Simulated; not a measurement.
# Li3Zn2Sn2Se8, a composed functional: a self-consistent calculation at fixed positions

Program: an electronic-structure code (development build), plane waves with its own PAW datasets. The cell is a crystal's, with a point defect. It was generated, and needn't be a real material.

## Input

Lengths are in Å, energies in eV and positions fractional. Keys for the starting density, mixing and convergence are left out.

```yaml
crystal:
  lattice:
    - [6.679912, 0.096187, 0.091927]
    - [0.101158, 6.739677, 0.014277]
    - [0.107206, 0.016799, 8.252074]
  atoms:
    - { symbol: Li, position: [0.91018, 0.82936, 0.864947] }
    - { symbol: Li, position: [0.368067, 0.66724, 0.118703] }
    - { symbol: Li, position: [0.910674, 0.337998, 0.581745] }
    - { symbol: Zn, position: [0.330845, 0.668463, 0.604193] }
    - { symbol: Zn, position: [0.880706, 0.336131, 0.123502] }
    - { symbol: Sn, position: [0.857413, 0.757409, 0.345525] }
    - { symbol: Sn, position: [0.341178, 0.189045, 0.872921] }
    - { symbol: Se, position: [0.520166, 0.809373, 0.376689] }
    - { symbol: Se, position: [0.993546, 0.190053, 0.840851] }
    - { symbol: Se, position: [0.499309, 0.344336, 0.605387] }
    - { symbol: Se, position: [0.968247, 0.675406, 0.106157] }
    - { symbol: Se, position: [0.486888, 0.843211, 0.863221] }
    - { symbol: Se, position: [0.039242, 0.178941, 0.394157] }
    - { symbol: Se, position: [0.0141, 0.672942, 0.631981] }
    - { symbol: Se, position: [0.463195, 0.338871, 0.100393] }
kpoints:
  mp_grid: { grid: [3, 3, 3], shift: [0.0, 0.0, 0.5] }
magnetization:
  spin_polarized: false
scf:
  occupations: { method: cold, width: 0.1009 }
  lower_state_search: "off"
hamiltonian:
  pseudopotentials: { kind: paw }
  xc:
    exchange: { pbe: { weight: 1.0, kappa: 0.554, mu: 0.2248 } }
    correlation: lda
basis:
  ecutwfc: 420
```

## Result

- Free energy: -63521.1561 eV per cell, -4234.7437 eV per atom (its zero depends on the PAW datasets)
- Energy extrapolated to zero smearing: -63521.1563 eV per cell
- Valence electrons: 189
- k-points at the start of the run: 14
- Spin: not polarised

Electrons near each atom are the smooth valence density's integral over a sphere (radii in Å: Li 1.40, Zn 1.40, Sn 1.40, Se 1.40). The spheres may overlap, only waves up to 11 Å⁻¹ are summed, and the values aren't ionic charges.

| Atom | Electrons |
|---|---|
| Li 1 | 3.04 |
| Li 2 | 2.91 |
| Li 3 | 3.41 |
| Zn 4 | 11.60 |
| Zn 5 | 11.09 |
| Sn 6 | 12.62 |
| Sn 7 | 12.57 |
| Se 8 | 15.23 |
| Se 9 | 15.21 |
| Se 10 | 14.97 |
| Se 11 | 15.47 |
| Se 12 | 15.08 |
| Se 13 | 14.94 |
| Se 14 | 15.30 |
| Se 15 | 15.16 |

Long-wave Fourier components of the smooth valence density, as its integral over the cell times exp(-iG·r), in electrons:

| h k l | d, Å | Re | Im |
|---|---|---|---|
| 0 0 1 | 8.250 | -0.55 | 5.59 |
| 0 1 0 | 6.737 | -11.4 | 3.63 |
| 1 0 0 | 6.676 | 5.86 | -6.17 |
| 1 0 1 | 5.259 | 20.5 | -10.6 |
| 0 1 1 | 5.228 | 10.7 | -14.3 |
| 0 1 -1 | 5.209 | -4.96 | -25.9 |
| 1 0 -1 | 5.123 | -23.2 | 11.7 |
| 1 1 0 | 4.813 | -11.0 | -3.50 |
| 1 -1 0 | 4.674 | 6.89 | 0.36 |
| 1 1 1 | 4.197 | -14.0 | 7.17 |
| 0 0 2 | 4.125 | 4.86 | -1.82 |
| 1 1 -1 | 4.119 | -8.91 | -8.52 |
| 1 -1 1 | 4.095 | -6.03 | -19.5 |
| 1 -1 -1 | 4.039 | -2.11 | -4.38 |

This state isn't known to be the ground state.
